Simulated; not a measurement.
# Sr7S8, r2SCAN: a self-consistent calculation at fixed positions

Program: an electronic-structure code (development build), plane waves with its own PAW datasets. The cell is a crystal's, with a point defect. It was generated, and needn't be a real material.

## Input

Lengths are in Å, energies in eV and positions fractional. Keys for the starting density, mixing and convergence are left out.

```yaml
crystal:
  lattice:
    - [0.0, 6.04995997, 6.04995997]
    - [6.04995997, 0.0, 6.04995997]
    - [6.04995997, 6.04995997, 0.0]
  atoms:
    - { symbol: Sr, position: [0.0, 0.0, 0.5] }
    - { symbol: Sr, position: [0.0, 0.5, 0.0] }
    - { symbol: Sr, position: [0.0, 0.5, 0.5] }
    - { symbol: Sr, position: [0.5, 0.0, 0.0] }
    - { symbol: Sr, position: [0.5, 0.0, 0.5] }
    - { symbol: Sr, position: [0.5, 0.5, 0.0] }
    - { symbol: Sr, position: [0.5, 0.5, 0.5] }
    - { symbol: S, position: [0.25, 0.25, 0.25] }
    - { symbol: S, position: [0.25, 0.25, 0.75], spin: 0.1667 }
    - { symbol: S, position: [0.25, 0.75, 0.25], spin: 0.1667 }
    - { symbol: S, position: [0.25, 0.75, 0.75], spin: 0.1667 }
    - { symbol: S, position: [0.75, 0.25, 0.25], spin: 0.1667 }
    - { symbol: S, position: [0.75, 0.25, 0.75], spin: 0.1667 }
    - { symbol: S, position: [0.75, 0.75, 0.25], spin: 0.1667 }
    - { symbol: S, position: [0.75, 0.75, 0.75] }
kpoints:
  mp_grid: { grid: [3, 3, 3], shift: [0.0, 0.0, 0.0] }
magnetization:
  spin_polarized: true
scf:
  occupations: { method: fermi_dirac }
hamiltonian:
  pseudopotentials: { kind: paw }
  xc: r2scan
basis:
  ecutwfc: 500
total_charge: -1
```

## Result

- Free energy: -32159.1877 eV per cell, -2143.9458 eV per atom (its zero depends on the PAW datasets)
- Energy extrapolated to zero smearing: -32159.0724 eV per cell
- Valence electrons: 119
- k-points at the start of the run: 4
- Spin: collinear, with every site's spin moment under 0.01 μB

Electrons near each atom are the smooth valence density's integral over a sphere (radii in Å: Sr 1.40, S 1.32). The spheres may overlap, only waves up to 11 Å⁻¹ are summed, and the values aren't ionic charges.

| Atom | Electrons |
|---|---|
| Sr 1 | 8.02 |
| Sr 2 | 8.02 |
| Sr 3 | 8.02 |
| Sr 4 | 8.02 |
| Sr 5 | 8.02 |
| Sr 6 | 8.02 |
| Sr 7 | 8.05 |
| S 8 | 5.40 |
| S 9 | 5.32 |
| S 10 | 5.32 |
| S 11 | 5.32 |
| S 12 | 5.32 |
| S 13 | 5.32 |
| S 14 | 5.32 |
| S 15 | 5.40 |

Long-wave Fourier components of the smooth valence density, as its integral over the cell times exp(-iG·r), in electrons:

| h k l | d, Å | Re | Im |
|---|---|---|---|
| 0 0 1 | 6.986 | -8.21 | 0.00 |
| 0 1 0 | 6.986 | -8.21 | 0.00 |
| 1 0 0 | 6.986 | -8.21 | 0.00 |
| 1 1 1 | 6.986 | -8.21 | 0.00 |
| 0 1 1 | 6.050 | -7.63 | 0.00 |
| 1 0 1 | 6.050 | -7.63 | 0.00 |
| 1 1 0 | 6.050 | -7.63 | 0.00 |
| 0 1 -1 | 4.278 | -6.31 | 0.00 |
| 1 0 -1 | 4.278 | -6.31 | 0.00 |
| 1 1 2 | 4.278 | -6.31 | 0.00 |
| 1 2 1 | 4.278 | -6.31 | 0.00 |
| 1 -1 0 | 4.278 | -6.31 | 0.00 |
| 2 1 1 | 4.278 | -6.31 | 0.00 |
| 0 1 2 | 3.648 | -5.57 | 0.00 |

This state isn't known to be the ground state.
